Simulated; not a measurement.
# O3VLa, a composed functional: a self-consistent calculation at fixed positions

Program: an electronic-structure code (development build), plane waves with its own PAW datasets. The cell is a crystal's, with a point defect. It was generated, and needn't be a real material.

## Input

Lengths are in Å, energies in eV and positions fractional. Keys for the starting density, mixing and convergence are left out.

```yaml
crystal:
  lattice:
    - [4.126042, -0.082993, 0.002384]
    - [-0.082993, 3.802816, -0.013133]
    - [0.002384, -0.013133, 3.855999]
  atoms:
    - { symbol: O, position: [0.506073, 0.503006, 0.9866] }
    - { symbol: O, position: [0.01464, 0.503666, 0.498039] }
    - { symbol: V, position: [0.505485, 0.008965, 0.49645] }
    - { symbol: La, position: [0.001503, 0.028323, 0.995628] }
    - { symbol: O, position: [0.513951, 0.495146, 0.504156] }
kpoints:
  mp_grid: { grid: [5, 5, 5], shift: [0.5, 0.0, 0.5] }
magnetization:
  spin_polarized: false
scf:
  occupations: { method: fermi_dirac, width: 0.0299 }
  lower_state_search: "off"
hamiltonian:
  pseudopotentials: { kind: paw }
  xc: { exchange: { b88: 0.71, slater: 0.29 }, correlation: pbesol }
basis:
  ecutwfc: 420
```

## Result

- Free energy: -10794.5400 eV per cell, -2158.9080 eV per atom (its zero depends on the PAW datasets)
- Energy extrapolated to zero smearing: -10794.5347 eV per cell
- Valence electrons: 42
- k-points at the start of the run: 63
- Spin: not polarised

Electrons near each atom are the smooth valence density's integral over a sphere (radii in Å: O 0.95, V 1.40, La 1.40). The spheres may overlap, only waves up to 11 Å⁻¹ are summed, and the values aren't ionic charges.

| Atom | Electrons |
|---|---|
| O 1 | 5.46 |
| O 2 | 5.47 |
| V 3 | 12.72 |
| La 4 | 8.39 |
| O 5 | 5.59 |

Long-wave Fourier components of the smooth valence density, as the integral over the cell of the density times exp(-iG·r), in electrons:

| h k l | d, Å | Re | Im |
|---|---|---|---|
| 1 0 0 | 4.123 | -8.78 | 0.45 |
| 0 0 1 | 3.856 | -8.90 | 0.41 |
| 0 1 0 | 3.800 | 0.35 | -1.51 |
| 1 -1 0 | 2.855 | -0.29 | 0.15 |
| 1 0 1 | 2.818 | 7.21 | -0.34 |
| 1 0 -1 | 2.815 | 7.24 | 0.09 |
| 1 1 0 | 2.738 | -0.43 | 0.11 |
| 0 1 -1 | 2.716 | -0.42 | 0.44 |
| 0 1 1 | 2.697 | -0.45 | -0.49 |
| 1 -1 1 | 2.301 | 12.5 | 1.26 |
| 1 -1 -1 | 2.288 | 12.4 | 0.00 |
| 1 1 -1 | 2.237 | 11.9 | -1.98 |
| 1 1 1 | 2.228 | 11.9 | -0.77 |
| 2 0 0 | 2.062 | 16.5 | -1.78 |

This state isn't known to be the ground state.
